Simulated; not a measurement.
# Eu4Zn2P4, PBE: a self-consistent calculation at fixed positions

Program: an electronic-structure code (development build), plane waves with its own PAW datasets. The cell is strained, with displaced atoms. It was generated, and needn't be a real material.

## Input

Lengths are in Å, energies in eV and positions fractional. Keys for the starting density, mixing and convergence are left out.

```yaml
crystal:
  lattice:
    - [4.201462, -0.02697, -0.00415]
    - [2.152134, -7.780492, 0.08655]
    - [0.007253, 0.08126, -7.127697]
  atoms:
    - { symbol: Eu, position: [0.69551, 0.587178, 0.536621] }
    - { symbol: Eu, position: [0.281724, 0.415103, 0.028195] }
    - { symbol: Eu, position: [0.543098, 0.918173, 0.206597] }
    - { symbol: Eu, position: [0.471532, 0.067947, 0.700753] }
    - { symbol: Zn, position: [0.914087, 0.187165, 0.353617] }
    - { symbol: Zn, position: [0.088235, 0.812249, 0.849696] }
    - { symbol: P, position: [0.933501, 0.122755, 0.998006] }
    - { symbol: P, position: [0.058363, 0.881671, 0.502122] }
    - { symbol: P, position: [0.661915, 0.669767, 0.92204] }
    - { symbol: P, position: [0.332761, 0.344438, 0.434644] }
kpoints:
  mp_grid: { grid: [5, 3, 3], shift: [0.5, 0.0, 0.0] }
magnetization:
  spin_polarized: false
scf:
  occupations: { method: fermi_dirac }
  lower_state_search: "off"
hamiltonian:
  pseudopotentials: { kind: paw }
  xc: pbe
basis:
  ecutwfc: 420
```

## Result

- Free energy: -44710.4358 eV per cell, -4471.0436 eV per atom (its zero depends on the PAW datasets)
- Energy extrapolated to zero smearing: -44708.7461 eV per cell
- Valence electrons: 112
- k-points at the start of the run: 23
- Spin: not polarised

Electrons near each atom are the smooth valence density's integral over a sphere (radii in Å: Eu 1.40, Zn 1.40, P 1.39). The spheres may overlap, only waves up to 11 Å⁻¹ are summed, and the values aren't ionic charges.

| Atom | Electrons |
|---|---|
| Eu 1 | 14.77 |
| Eu 2 | 14.74 |
| Eu 3 | 14.80 |
| Eu 4 | 14.82 |
| Zn 5 | 11.31 |
| Zn 6 | 11.39 |
| P 7 | 4.51 |
| P 8 | 4.56 |
| P 9 | 4.63 |
| P 10 | 4.56 |

Long-wave Fourier components of the smooth valence density, as its integral over the cell times exp(-iG·r), in electrons:

| h k l | d, Å | Re | Im |
|---|---|---|---|
| 0 1 0 | 7.765 | 11.5 | 1.51 |
| 0 0 1 | 7.126 | -0.74 | 1.21 |
| 0 1 -1 | 5.311 | 8.65 | 1.99 |
| 0 1 1 | 5.192 | -9.90 | 1.78 |
| 1 1 0 | 4.069 | -11.4 | -0.31 |
| 1 0 0 | 4.042 | -10.9 | 0.61 |
| 0 2 0 | 3.882 | 9.11 | 1.21 |
| 0 0 2 | 3.563 | 4.76 | 0.51 |
| 1 1 -1 | 3.539 | 6.35 | 19.5 |
| 1 0 1 | 3.528 | 7.76 | -19.7 |
| 1 1 1 | 3.528 | -8.68 | 20.1 |
| 1 0 -1 | 3.504 | -4.50 | -18.5 |
| 0 2 -1 | 3.442 | -12.9 | 21.4 |
| 0 2 1 | 3.377 | 11.2 | 23.7 |

This state isn't known to be the ground state.
